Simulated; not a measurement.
# SnSr, PBE: a self-consistent calculation at fixed positions

Program: an electronic-structure code (development build), plane waves with its own PAW datasets. The system is an isolated atom, molecule or cluster in a periodic box.

## Input

Lengths are in Å, energies in eV and positions fractional. Keys for the starting density, mixing and convergence are left out.

```yaml
crystal:
  lattice:
    - [7.466922, 0.0, 0.0]
    - [0.0, 11.367798, 0.0]
    - [0.0, 0.0, 8.906569]
  atoms:
    - { symbol: Sn, position: [0.513018, 0.908711, 0.836754] }
    - { symbol: Sr, position: [0.628681, 0.717415, 0.652622] }
kpoints:
  mp_grid: { grid: [1, 1, 1], shift: [0.0, 0.0, 0.0] }
magnetization:
  spin_polarized: false
scf:
  occupations: { method: fermi_dirac }
  lower_state_search: "off"
hamiltonian:
  pseudopotentials: { kind: paw }
  xc: pbe
basis:
  ecutwfc: 420
```

## Result

- Free energy: -9564.6447 eV per cell, -4782.3224 eV per atom (its zero depends on the PAW datasets)
- Energy extrapolated to zero smearing: -9564.5028 eV per cell
- Valence electrons: 24
- k-points at the start of the run: 1
- Spin: not polarised

Electrons near each atom are the smooth valence density's integral over a sphere (radii in Å: Sn 1.40, Sr 1.40). The spheres may overlap, only waves up to 11 Å⁻¹ are summed, and the values aren't ionic charges.

| Atom | Electrons |
|---|---|
| Sn 1 | 12.13 |
| Sr 2 | 8.02 |

Long-wave Fourier components of the smooth valence density, as its integral over the cell times exp(-iG·r), in electrons:

| h k l | d, Å | Re | Im |
|---|---|---|---|
| 0 1 0 | 11.368 | 9.60 | 16.2 |
| 0 0 1 | 8.907 | 1.91 | 18.4 |
| 1 0 0 | 7.467 | -18.4 | 6.97 |
| 0 1 1 | 7.011 | -6.00 | 6.78 |
| 0 1 -1 | 7.011 | 18.8 | -8.67 |
| 1 1 0 | 6.241 | -15.1 | -12.2 |
| 1 -1 0 | 6.241 | -3.14 | 11.6 |
| 1 0 1 | 5.722 | -8.42 | -17.0 |
| 1 0 -1 | 5.722 | 2.08 | 11.8 |
| 0 2 0 | 5.684 | -2.08 | 7.80 |
| 1 1 1 | 5.111 | 6.54 | -11.3 |
| 1 1 -1 | 5.111 | -12.3 | 12.5 |
| 1 -1 1 | 5.111 | -17.1 | -1.31 |
| 1 -1 -1 | 5.111 | 1.11 | 4.32 |

This state isn't known to be the ground state.
